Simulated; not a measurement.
# Sr4F4Bi4S8CaAu2Sb2, a composed functional: a self-consistent calculation at fixed positions

Program: an electronic-structure code (development build), plane waves with its own PAW datasets. The cell is a stack of two films. It was generated, and needn't be a real material.

## Input

Lengths are in Å, energies in eV and positions fractional. Keys for the starting density, mixing and convergence are left out.

```yaml
crystal:
  lattice:
    - [4.474138, -0.0839, 0.041917]
    - [0.0839, -4.478678, -0.035533]
    - [0.296234, 0.251117, 31.105784]
  atoms:
    - { symbol: Sr, position: [0.791096, 0.379078, 0.2403] }
    - { symbol: Sr, position: [0.793794, 0.413485, 0.611147] }
    - { symbol: Sr, position: [0.293923, 0.943187, 0.157787] }
    - { symbol: Sr, position: [0.285514, 0.939256, 0.544876] }
    - { symbol: F, position: [0.735928, 0.898005, 0.200156] }
    - { symbol: F, position: [0.780571, 0.919524, 0.58067] }
    - { symbol: F, position: [0.297444, 0.40334, 0.198611] }
    - { symbol: F, position: [0.289035, 0.444134, 0.580297] }
    - { symbol: Bi, position: [0.741937, 0.451436, 0.050708] }
    - { symbol: Bi, position: [0.785219, 0.407658, 0.442679] }
    - { symbol: Bi, position: [0.257474, 0.865909, 0.332879] }
    - { symbol: Bi, position: [0.282924, 0.925579, 0.72803] }
    - { symbol: S, position: [0.794061, 0.451404, 0.330822] }
    - { symbol: S, position: [0.776544, 0.401106, 0.733271] }
    - { symbol: S, position: [0.270138, 0.872484, 0.053026] }
    - { symbol: S, position: [0.278153, 0.921414, 0.428092] }
    - { symbol: S, position: [0.840877, 0.456833, 0.124414] }
    - { symbol: S, position: [0.796896, 0.365722, 0.512754] }
    - { symbol: S, position: [0.248217, 0.912787, 0.266199] }
    - { symbol: S, position: [0.332837, 0.965426, 0.655835] }
    - { symbol: Ca, position: [0.488976, 0.505618, 0.858317] }
    - { symbol: Au, position: [0.962667, 0.485138, 0.956073] }
    - { symbol: Au, position: [0.480929, 0.049212, 0.967852] }
    - { symbol: Sb, position: [0.961243, 0.062419, 0.909986] }
    - { symbol: Sb, position: [0.930352, 0.05135, 0.794638] }
kpoints:
  mp_grid: { grid: [4, 4, 1], shift: [0.0, 0.5, 0.0] }
magnetization:
  spin_polarized: false
scf:
  occupations: { method: gaussian, width: 0.0308 }
  lower_state_search: "off"
hamiltonian:
  pseudopotentials: { kind: paw }
  xc: { exchange: rpw86, correlation: pbe }
basis:
  ecutwfc: 420
```

## Result

- Free energy: -116228.5086 eV per cell, -4649.1403 eV per atom (its zero depends on the PAW datasets)
- Energy extrapolated to zero smearing: -116228.5071 eV per cell
- Valence electrons: 254
- k-points at the start of the run: 8
- Spin: not polarised

Electrons near each atom are the smooth valence density's integral over a sphere (radii in Å: Sr 1.40, F 0.96, Bi 1.40, S 1.32, Ca 1.40, Au 1.40, Sb 1.40). The spheres may overlap, only waves up to 11 Å⁻¹ are summed, and the values aren't ionic charges.

| Atom | Electrons |
|---|---|
| Sr 1 | 8.02 |
| Sr 2 | 8.04 |
| Sr 3 | 7.99 |
| Sr 4 | 8.01 |
| F 5 | 6.71 |
| F 6 | 6.74 |
| F 7 | 6.70 |
| F 8 | 6.73 |
| Bi 9 | 12.72 |
| Bi 10 | 12.79 |
| Bi 11 | 12.98 |
| Bi 12 | 12.93 |
| S 13 | 5.25 |
| S 14 | 5.19 |
| S 15 | 5.15 |
| S 16 | 5.14 |
| S 17 | 5.40 |
| S 18 | 5.61 |
| S 19 | 5.74 |
| S 20 | 5.47 |
| Ca 21 | 8.30 |
| Au 22 | 17.92 |
| Au 23 | 17.70 |
| Sb 24 | 13.29 |
| Sb 25 | 13.15 |

Long-wave Fourier components of the smooth valence density, as its integral over the cell times exp(-iG·r), in electrons:

| h k l | d, Å | Re | Im |
|---|---|---|---|
| 0 0 1 | 31.099 | 22.6 | 6.79 |
| 0 0 2 | 15.549 | 15.9 | 6.25 |
| 0 0 3 | 10.366 | 10.6 | 28.5 |
| 0 0 4 | 7.775 | 19.1 | 14.7 |
| 0 0 5 | 6.220 | 19.2 | 33.6 |
| 0 0 6 | 5.183 | -22.0 | 11.8 |
| 0 1 0 | 4.476 | 12.7 | -12.1 |
| 1 0 0 | 4.471 | 12.6 | 8.68 |
| 0 0 7 | 4.443 | -1.99 | -15.5 |
| 0 1 -1 | 4.441 | -7.15 | -25.3 |
| 1 0 1 | 4.438 | 2.92 | 17.2 |
| 0 1 1 | 4.420 | 10.4 | 8.03 |
| 1 0 -1 | 4.414 | 6.67 | 0.18 |
| 0 1 -2 | 4.320 | -26.3 | -20.6 |

This state isn't known to be the ground state.
